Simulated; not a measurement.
# LuKS2, a composed functional: a self-consistent calculation at fixed positions

Program: an electronic-structure code (development build), plane waves with its own PAW datasets. The cell is strained, with displaced atoms. It was generated, and needn't be a real material.

## Input

Lengths are in Å, energies in eV and positions fractional. Keys for the starting density, mixing and convergence are left out.

```yaml
crystal:
  lattice:
    - [4.046304, -0.022202, 0.019608]
    - [-2.042379, 3.536281, -0.065331]
    - [-1.993363, 1.067793, 7.465325]
  atoms:
    - { symbol: Lu, position: [0.542316, 0.542669, 0.521281] }
    - { symbol: K, position: [0.048708, 0.026094, 0.013075] }
    - { symbol: S, position: [0.171246, 0.69606, 0.666996] }
    - { symbol: S, position: [0.766031, 0.199629, 0.30279] }
kpoints:
  mp_grid: { grid: [5, 5, 3], shift: [0.5, 0.0, 0.5] }
magnetization:
  spin_polarized: false
scf:
  occupations: { method: fermi_dirac, width: 0.0543 }
  lower_state_search: "off"
hamiltonian:
  pseudopotentials: { kind: paw }
  xc: { exchange: r2scan, correlation: pbe }
basis:
  ecutwfc: 500
```

## Result

- Free energy: -18103.5835 eV per cell, -4525.8959 eV per atom (its zero depends on the PAW datasets)
- Energy extrapolated to zero smearing: -18103.5835 eV per cell
- Valence electrons: 46
- k-points at the start of the run: 38
- Spin: not polarised

Electrons near each atom are the smooth valence density's integral over a sphere (radii in Å: Lu 1.40, K 1.40, S 1.32). The spheres may overlap, only waves up to 11 Å⁻¹ are summed, and the values aren't ionic charges.

| Atom | Electrons |
|---|---|
| Lu 1 | 22.95 |
| K 2 | 7.84 |
| S 3 | 5.61 |
| S 4 | 5.38 |

Long-wave Fourier components of the smooth valence density, as its integral over the cell times exp(-iG·r), in electrons:

| h k l | d, Å | Re | Im |
|---|---|---|---|
| 0 0 1 | 7.491 | -19.5 | 1.90 |
| 0 0 2 | 3.745 | 19.5 | -6.96 |
| 0 1 0 | 3.498 | -12.3 | 3.99 |
| 1 -1 -1 | 3.470 | -11.7 | -3.05 |
| 1 0 0 | 3.447 | -10.4 | 3.52 |
| 1 -1 0 | 3.387 | 17.6 | 0.09 |
| 1 0 -1 | 3.342 | 17.0 | -4.33 |
| 0 1 1 | 3.332 | 16.8 | -10.9 |
| 0 1 -1 | 3.028 | 27.2 | -1.56 |
| 1 0 1 | 2.956 | 24.1 | -7.31 |
| 1 -1 -2 | 2.954 | 25.6 | 3.20 |
| 1 -1 1 | 2.807 | -8.63 | 0.97 |
| 1 0 -2 | 2.768 | -9.32 | -0.63 |
| 0 1 2 | 2.732 | -6.64 | 8.57 |

This state isn't known to be the ground state.
